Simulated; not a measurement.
# Sm9Rh6, PBE: a self-consistent calculation at fixed positions

Program: an electronic-structure code (development build), plane waves with its own PAW datasets. The cell is strained, with displaced atoms. It was generated, and needn't be a real material.

## Input

Lengths are in Å, energies in eV and positions fractional. Keys for the starting density, mixing and convergence are left out.

```yaml
crystal:
  lattice:
    - [4.511463, 2.45305, 5.562492]
    - [-4.422402, 2.555359, 5.445505]
    - [0.133133, -4.91247, 5.460254]
  atoms:
    - { symbol: Sm, position: [0.346739, 0.841102, 0.079591] }
    - { symbol: Sm, position: [0.109914, 0.314267, 0.827345] }
    - { symbol: Sm, position: [0.853664, 0.097865, 0.322999] }
    - { symbol: Sm, position: [0.647737, 0.175517, 0.8914] }
    - { symbol: Sm, position: [0.92411, 0.639468, 0.161172] }
    - { symbol: Sm, position: [0.182709, 0.894123, 0.664531] }
    - { symbol: Sm, position: [0.257801, 0.321463, 0.323742] }
    - { symbol: Sm, position: [0.727542, 0.687019, 0.715796] }
    - { symbol: Rh, position: [0.651647, 0.487629, 0.093166] }
    - { symbol: Rh, position: [0.083372, 0.669061, 0.453239] }
    - { symbol: Rh, position: [0.486264, 0.100828, 0.672471] }
    - { symbol: Rh, position: [0.335337, 0.54474, 0.873306] }
    - { symbol: Rh, position: [0.903348, 0.326281, 0.539162] }
    - { symbol: Rh, position: [0.559109, 0.900964, 0.333203] }
    - { symbol: Sm, position: [0.497333, 0.473098, 0.515485] }
kpoints:
  mp_grid: { grid: [3, 3, 3], shift: [0.5, 0.0, 0.0] }
magnetization:
  spin_polarized: false
scf:
  occupations: { method: fermi_dirac }
  lower_state_search: "off"
hamiltonian:
  pseudopotentials: { kind: paw }
  xc: pbe
basis:
  ecutwfc: 420
```

## Result

- Free energy: -112586.2222 eV per cell, -7505.7481 eV per atom (its zero depends on the PAW datasets)
- Energy extrapolated to zero smearing: -112582.9040 eV per cell
- Valence electrons: 246
- k-points at the start of the run: 14
- Spin: not polarised

Electrons near each atom are the smooth valence density's integral over a sphere (radii in Å: Sm 1.40, Rh 1.40). The spheres may overlap, only waves up to 11 Å⁻¹ are summed, and the values aren't ionic charges.

| Atom | Electrons |
|---|---|
| Sm 1 | 13.76 |
| Sm 2 | 13.79 |
| Sm 3 | 13.74 |
| Sm 4 | 13.85 |
| Sm 5 | 13.78 |
| Sm 6 | 13.77 |
| Sm 7 | 13.87 |
| Sm 8 | 13.85 |
| Rh 9 | 16.26 |
| Rh 10 | 16.30 |
| Rh 11 | 16.38 |
| Rh 12 | 16.32 |
| Rh 13 | 16.38 |
| Rh 14 | 16.11 |
| Sm 15 | 13.97 |

Long-wave Fourier components of the smooth valence density, as its integral over the cell times exp(-iG·r), in electrons:

| h k l | d, Å | Re | Im |
|---|---|---|---|
| 1 0 0 | 6.955 | -16.4 | -0.04 |
| 0 1 0 | 6.953 | -23.5 | -1.56 |
| 0 0 1 | 6.730 | -20.6 | 6.61 |
| 1 0 1 | 5.683 | -3.74 | -9.07 |
| 1 1 0 | 5.543 | -3.29 | 1.46 |
| 0 1 1 | 5.494 | 4.66 | 5.97 |
| 1 1 1 | 5.488 | 8.22 | -3.40 |
| 1 -1 0 | 4.465 | -22.4 | 1.68 |
| 0 1 -1 | 4.369 | -23.1 | 6.23 |
| 1 0 -1 | 4.282 | -28.1 | 9.29 |
| 1 -1 1 | 3.777 | 10.7 | -2.80 |
| 1 -1 -1 | 3.666 | -2.63 | -1.83 |
| 2 1 1 | 3.661 | 14.5 | 0.16 |
| 1 1 -1 | 3.626 | 6.47 | -10.5 |

This state isn't known to be the ground state.
